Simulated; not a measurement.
# Co2B6V2, PBE: a self-consistent calculation at fixed positions

Program: an electronic-structure code (development build), plane waves with its own PAW datasets. The cell matches entry 1510897 of the Crystallography Open Database, at 0.981 times its volume per atom.

## Input

Lengths are in Å, energies in eV and positions fractional. Keys for the starting density, mixing and convergence are left out.

```yaml
crystal:
  lattice:
    - [3.020111, 0.0, 0.0]
    - [1.510056, -8.717591, 0.0]
    - [0.0, 0.0, -2.960504]
  atoms:
    - { symbol: Co, position: [0.205, 0.59, 0.75] }
    - { symbol: Co, position: [0.795, 0.41, 0.25] }
    - { symbol: B, position: [0.653, 0.694, 0.75] }
    - { symbol: B, position: [0.347, 0.306, 0.25] }
    - { symbol: V, position: [0.928, 0.144, 0.75] }
    - { symbol: V, position: [0.072, 0.856, 0.25] }
    - { symbol: B, position: [0.326, 0.348, 0.75] }
    - { symbol: B, position: [0.674, 0.652, 0.25] }
    - { symbol: B, position: [0.525, 0.95, 0.75] }
    - { symbol: B, position: [0.475, 0.05, 0.25] }
kpoints:
  mp_grid: { grid: [6, 2, 6], shift: [0.0, 0.5, 0.0] }
magnetization:
  spin_polarized: false
scf:
  occupations: { method: fermi_dirac }
  lower_state_search: "off"
hamiltonian:
  pseudopotentials: { kind: paw }
  xc: pbe
basis:
  ecutwfc: 420
```

## Result

- Free energy: -17014.4734 eV per cell, -1701.4473 eV per atom (its zero depends on the PAW datasets)
- Energy extrapolated to zero smearing: -17014.4012 eV per cell
- Valence electrons: 78
- k-points at the start of the run: 24
- Spin: not polarised

Electrons near each atom are the smooth valence density's integral over a sphere (radii in Å: Co 1.39, B 1.15, V 1.40). The spheres may overlap, only waves up to 11 Å⁻¹ are summed, and the values aren't ionic charges.

| Atom | Electrons |
|---|---|
| Co 1 | 18.06 |
| Co 2 | 18.06 |
| B 3 | 4.32 |
| B 4 | 4.32 |
| V 5 | 12.75 |
| V 6 | 12.75 |
| B 7 | 3.80 |
| B 8 | 3.80 |
| B 9 | 3.44 |
| B 10 | 3.44 |

Long-wave Fourier components of the smooth valence density, as its integral over the cell times exp(-iG·r), in electrons:

| h k l | d, Å | Re | Im |
|---|---|---|---|
| 0 1 0 | 8.718 | -12.3 | 0.00 |
| 0 2 0 | 4.359 | 6.34 | 0.00 |
| 1 0 0 | 2.976 | 16.3 | 0.00 |
| 1 1 0 | 2.976 | 16.3 | 0.00 |
| 0 3 0 | 2.906 | -4.90 | 0.00 |
| 0 1 1 | 2.803 | -1.74 | 0.00 |
| 0 1 -1 | 2.803 | 1.74 | 0.00 |
| 1 2 0 | 2.680 | -11.9 | 0.00 |
| 1 -1 0 | 2.680 | -11.9 | 0.00 |
| 0 2 1 | 2.449 | 32.3 | 0.00 |
| 0 2 -1 | 2.449 | -32.3 | 0.00 |
| 1 -2 0 | 2.283 | 10.1 | 0.00 |
| 1 3 0 | 2.283 | 10.1 | 0.00 |
| 0 4 0 | 2.179 | -24.9 | 0.00 |

This state isn't known to be the ground state.
